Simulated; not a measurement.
# Ge10Zn4Sn2Hg2Ag4I4S2, PBE: a self-consistent calculation at fixed positions

Program: an electronic-structure code (development build), plane waves with its own PAW datasets. The cell is a stack of two films. It was generated, and needn't be a real material.

## Input

Lengths are in Å, energies in eV and positions fractional. Keys for the starting density, mixing and convergence are left out.

```yaml
crystal:
  lattice:
    - [7.019294, -0.063465, 0.020951]
    - [-0.065086, 7.31479, -0.010721]
    - [0.040106, -0.020011, 13.569268]
  atoms:
    - { symbol: Ge, position: [0.793351, 0.819332, 0.414861] }
    - { symbol: Ge, position: [0.260881, 0.940246, 0.382632] }
    - { symbol: Ge, position: [0.464696, 0.437925, 0.376267] }
    - { symbol: Ge, position: [0.951563, 0.334011, 0.374274] }
    - { symbol: Ge, position: [0.437426, 0.786901, 0.194493] }
    - { symbol: Ge, position: [0.985328, 0.966192, 0.226417] }
    - { symbol: Ge, position: [0.831715, 0.456747, 0.189031] }
    - { symbol: Ge, position: [0.32022, 0.278577, 0.206913] }
    - { symbol: Ge, position: [0.155279, 0.621191, 0.054147] }
    - { symbol: Ge, position: [0.650614, 0.127873, 0.0686] }
    - { symbol: Zn, position: [0.778553, 0.733742, 0.088745] }
    - { symbol: Zn, position: [0.211289, 0.000775, 0.082597] }
    - { symbol: Zn, position: [0.487812, 0.516828, 0.064947] }
    - { symbol: Zn, position: [0.00212, 0.253442, 0.054768] }
    - { symbol: Sn, position: [0.609515, 0.151302, 0.25497] }
    - { symbol: Sn, position: [0.100366, 0.625634, 0.281043] }
    - { symbol: Hg, position: [0.472365, 0.739938, 0.70706] }
    - { symbol: Hg, position: [0.985997, 0.74737, 0.707159] }
    - { symbol: Ag, position: [0.588458, 0.418455, 0.550723] }
    - { symbol: Ag, position: [0.122597, 0.077889, 0.884892] }
    - { symbol: Ag, position: [0.653087, 0.443461, 0.872337] }
    - { symbol: Ag, position: [0.119099, 0.101992, 0.525136] }
    - { symbol: I, position: [0.735631, 0.070793, 0.843548] }
    - { symbol: I, position: [0.186586, 0.470927, 0.56096] }
    - { symbol: I, position: [0.743911, 0.989889, 0.561783] }
    - { symbol: I, position: [0.180732, 0.469405, 0.855282] }
    - { symbol: S, position: [0.745489, 0.467637, 0.725241] }
    - { symbol: S, position: [0.194657, 0.989984, 0.692919] }
kpoints:
  mp_grid: { grid: [3, 3, 2], shift: [0.0, 0.5, 0.0] }
magnetization:
  spin_polarized: false
scf:
  occupations: { method: fermi_dirac, width: 0.0122 }
  lower_state_search: "off"
hamiltonian:
  pseudopotentials: { kind: paw }
  xc: pbe
basis:
  ecutwfc: 420
```

## Result

- Free energy: -158108.4629 eV per cell, -5646.7308 eV per atom (its zero depends on the PAW datasets)
- Energy extrapolated to zero smearing: -158108.4587 eV per cell
- Valence electrons: 412
- k-points at the start of the run: 10
- Spin: not polarised

Electrons near each atom are the smooth valence density's integral over a sphere (radii in Å: Ge 1.40, Zn 1.40, Sn 1.40, Hg 1.40, Ag 1.40, I 1.40, S 1.32). The spheres may overlap, only waves up to 11 Å⁻¹ are summed, and the values aren't ionic charges.

| Atom | Electrons |
|---|---|
| Ge 1 | 12.71 |
| Ge 2 | 12.63 |
| Ge 3 | 12.64 |
| Ge 4 | 12.60 |
| Ge 5 | 12.69 |
| Ge 6 | 12.73 |
| Ge 7 | 12.95 |
| Ge 8 | 12.89 |
| Ge 9 | 12.69 |
| Ge 10 | 12.71 |
| Zn 11 | 11.12 |
| Zn 12 | 11.27 |
| Zn 13 | 11.20 |
| Zn 14 | 11.21 |
| Sn 15 | 12.46 |
| Sn 16 | 12.39 |
| Hg 17 | 18.44 |
| Hg 18 | 18.64 |
| Ag 19 | 17.98 |
| Ag 20 | 17.98 |
| Ag 21 | 18.22 |
| Ag 22 | 18.15 |
| I 23 | 15.12 |
| I 24 | 15.11 |
| I 25 | 15.21 |
| I 26 | 15.05 |
| S 27 | 5.45 |
| S 28 | 5.36 |

Long-wave Fourier components of the smooth valence density, as its integral over the cell times exp(-iG·r), in electrons:

| h k l | d, Å | Re | Im |
|---|---|---|---|
| 0 0 1 | 13.569 | 4.80 | -23.3 |
| 0 1 0 | 7.314 | -7.88 | -10.3 |
| 1 0 0 | 7.018 | 21.5 | -3.35 |
| 0 0 2 | 6.785 | -9.22 | -21.6 |
| 0 1 -1 | 6.446 | 9.23 | -3.88 |
| 0 1 1 | 6.431 | -19.4 | -13.7 |
| 1 0 1 | 6.249 | -7.80 | 2.91 |
| 1 0 -1 | 6.219 | 9.50 | -0.21 |
| 1 -1 0 | 5.110 | 25.2 | 0.49 |
| 1 1 0 | 5.019 | 37.8 | 4.42 |
| 0 1 -2 | 4.981 | -28.7 | -35.0 |
| 0 1 2 | 4.967 | 30.8 | -36.5 |
| 1 0 2 | 4.892 | 6.13 | 9.75 |
| 1 0 -2 | 4.864 | 5.02 | -13.8 |

This state isn't known to be the ground state.
